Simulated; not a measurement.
# Sb2I6, PBE: a self-consistent calculation at fixed positions

Program: an electronic-structure code (development build), plane waves with its own PAW datasets. The cell matches entry 8104286 of the Crystallography Open Database, at 1.033 times its volume per atom.

## Input

Lengths are in Å, energies in eV and positions fractional. Keys for the starting density, mixing and convergence are left out.

```yaml
crystal:
  lattice:
    - [3.780225, 6.547542, 0.0]
    - [-3.780225, 6.547542, 0.0]
    - [0.0, -4.365028, 7.041599]
  atoms:
    - { symbol: Sb, position: [0.182, 0.182, 0.546] }
    - { symbol: Sb, position: [0.818, 0.818, 0.454] }
    - { symbol: I, position: [0.422, 0.0785, 0.2415] }
    - { symbol: I, position: [0.741, 0.422, 0.2415] }
    - { symbol: I, position: [0.0785, 0.741, 0.2415] }
    - { symbol: I, position: [0.578, 0.9215, 0.7585] }
    - { symbol: I, position: [0.259, 0.578, 0.7585] }
    - { symbol: I, position: [0.9215, 0.259, 0.7585] }
kpoints:
  mp_grid: { grid: [3, 3, 3], shift: [0.0, 0.0, 0.0] }
magnetization:
  spin_polarized: false
scf:
  occupations: { method: fermi_dirac }
  lower_state_search: "off"
hamiltonian:
  pseudopotentials: { kind: paw }
  xc: pbe
basis:
  ecutwfc: 420
```

## Result

- Free energy: -58049.1485 eV per cell, -7256.1436 eV per atom (its zero depends on the PAW datasets)
- Energy extrapolated to zero smearing: -58049.1485 eV per cell
- Valence electrons: 132
- k-points at the start of the run: 6
- Spin: not polarised

Electrons near each atom are the smooth valence density's integral over a sphere (radii in Å: Sb 1.40, I 1.40). The spheres may overlap, only waves up to 11 Å⁻¹ are summed, and the values aren't ionic charges.

| Atom | Electrons |
|---|---|
| Sb 1 | 12.81 |
| Sb 2 | 12.81 |
| I 3 | 15.04 |
| I 4 | 15.04 |
| I 5 | 15.04 |
| I 6 | 15.04 |
| I 7 | 15.04 |
| I 8 | 15.04 |

Long-wave Fourier components of the smooth valence density, as its integral over the cell times exp(-iG·r), in electrons:

| h k l | d, Å | Re | Im |
|---|---|---|---|
| 0 0 1 | 7.042 | -20.4 | 0.00 |
| 0 1 0 | 6.254 | 8.83 | 0.00 |
| 1 1 -1 | 6.254 | 8.83 | 0.00 |
| 1 0 0 | 6.254 | 8.83 | 0.00 |
| 0 1 -1 | 5.565 | -17.7 | 0.00 |
| 1 0 -1 | 5.565 | -17.7 | 0.00 |
| 1 1 0 | 5.565 | -17.7 | 0.00 |
| 0 1 1 | 4.111 | -1.61 | 0.00 |
| 1 1 -2 | 4.111 | -1.61 | 0.00 |
| 1 0 1 | 4.111 | -1.61 | 0.00 |
| 1 2 -1 | 3.780 | -15.3 | 0.00 |
| 1 -1 0 | 3.780 | -15.3 | 0.00 |
| 2 1 -1 | 3.780 | -15.3 | 0.00 |
| 1 1 1 | 3.550 | 17.7 | 0.00 |

This state isn't known to be the ground state.
